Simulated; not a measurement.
# Zn2Pb2Rb2, r2SCAN with spin-orbit coupling: a self-consistent calculation at fixed positions

Program: an electronic-structure code (development build), plane waves with its own PAW datasets. The cell is a known structure type with other elements put in, at an estimated volume. It was generated, and needn't be a real material.

## Input

Lengths are in Å, energies in eV and positions fractional. Keys for the starting density, mixing and convergence are left out.

```yaml
crystal:
  lattice:
    - [4.869058, 0.0, 0.0]
    - [-2.434529, 4.21673, 0.0]
    - [0.0, 0.0, 9.859818]
  atoms:
    - { symbol: Zn, position: [0.3333, 0.6667, 0.75] }
    - { symbol: Zn, position: [0.6666, 0.3333, 0.25] }
    - { symbol: Pb, position: [0.3333, 0.6667, 0.25] }
    - { symbol: Pb, position: [0.6666, 0.3333, 0.75] }
    - { symbol: Rb, position: [0.0, 0.0, 0.0] }
    - { symbol: Rb, position: [0.0, 0.0, 0.5] }
kpoints:
  mp_grid: { grid: [4, 4, 2], shift: [0.0, 0.0, 0.0] }
magnetization:
  noncollinear: true
  spin_orbit: true
scf:
  occupations: { method: fermi_dirac }
hamiltonian:
  pseudopotentials: { kind: paw_fr }
  xc: r2scan
basis:
  ecutwfc: 500
```

## Result

- Free energy: -36970.0504 eV per cell, -6161.6751 eV per atom (its zero depends on the PAW datasets)
- Energy extrapolated to zero smearing: -36969.9549 eV per cell
- Valence electrons: 70
- k-points at the start of the run: 14
- Spin: spinor wavefunctions, with every site's spin moment under 0.01 μB

Electrons near each atom are the smooth valence density's integral over a sphere (radii in Å: Zn 1.40, Pb 1.40, Rb 1.40). The spheres may overlap, only waves up to 11 Å⁻¹ are summed, and the values aren't ionic charges.

| Atom | Electrons |
|---|---|
| Zn 1 | 11.09 |
| Zn 2 | 11.09 |
| Pb 3 | 12.10 |
| Pb 4 | 12.10 |
| Rb 5 | 7.49 |
| Rb 6 | 7.49 |

Long-wave Fourier components of the smooth valence density, as its integral over the cell times exp(-iG·r), in electrons:

| h k l | d, Å | Re | Im |
|---|---|---|---|
| 0 0 2 | 4.930 | -29.6 | 0.00 |
| 0 1 0 | 4.217 | -8.20 | 0.00 |
| 1 0 0 | 4.217 | -8.21 | -0.01 |
| 1 -1 0 | 4.217 | -8.21 | -0.01 |
| 0 1 1 | 3.877 | -0.13 | 0.00 |
| 0 1 -1 | 3.877 | 0.13 | 0.00 |
| 1 0 1 | 3.877 | 0.13 | 0.00 |
| 1 0 -1 | 3.877 | -0.13 | 0.00 |
| 1 -1 1 | 3.877 | -0.13 | 0.00 |
| 1 -1 -1 | 3.877 | 0.13 | 0.00 |
| 0 1 2 | 3.204 | 25.8 | 0.00 |
| 0 1 -2 | 3.204 | 25.8 | 0.00 |
| 1 0 2 | 3.204 | 25.8 | 0.01 |
| 1 0 -2 | 3.204 | 25.8 | 0.01 |

This state isn't known to be the ground state.
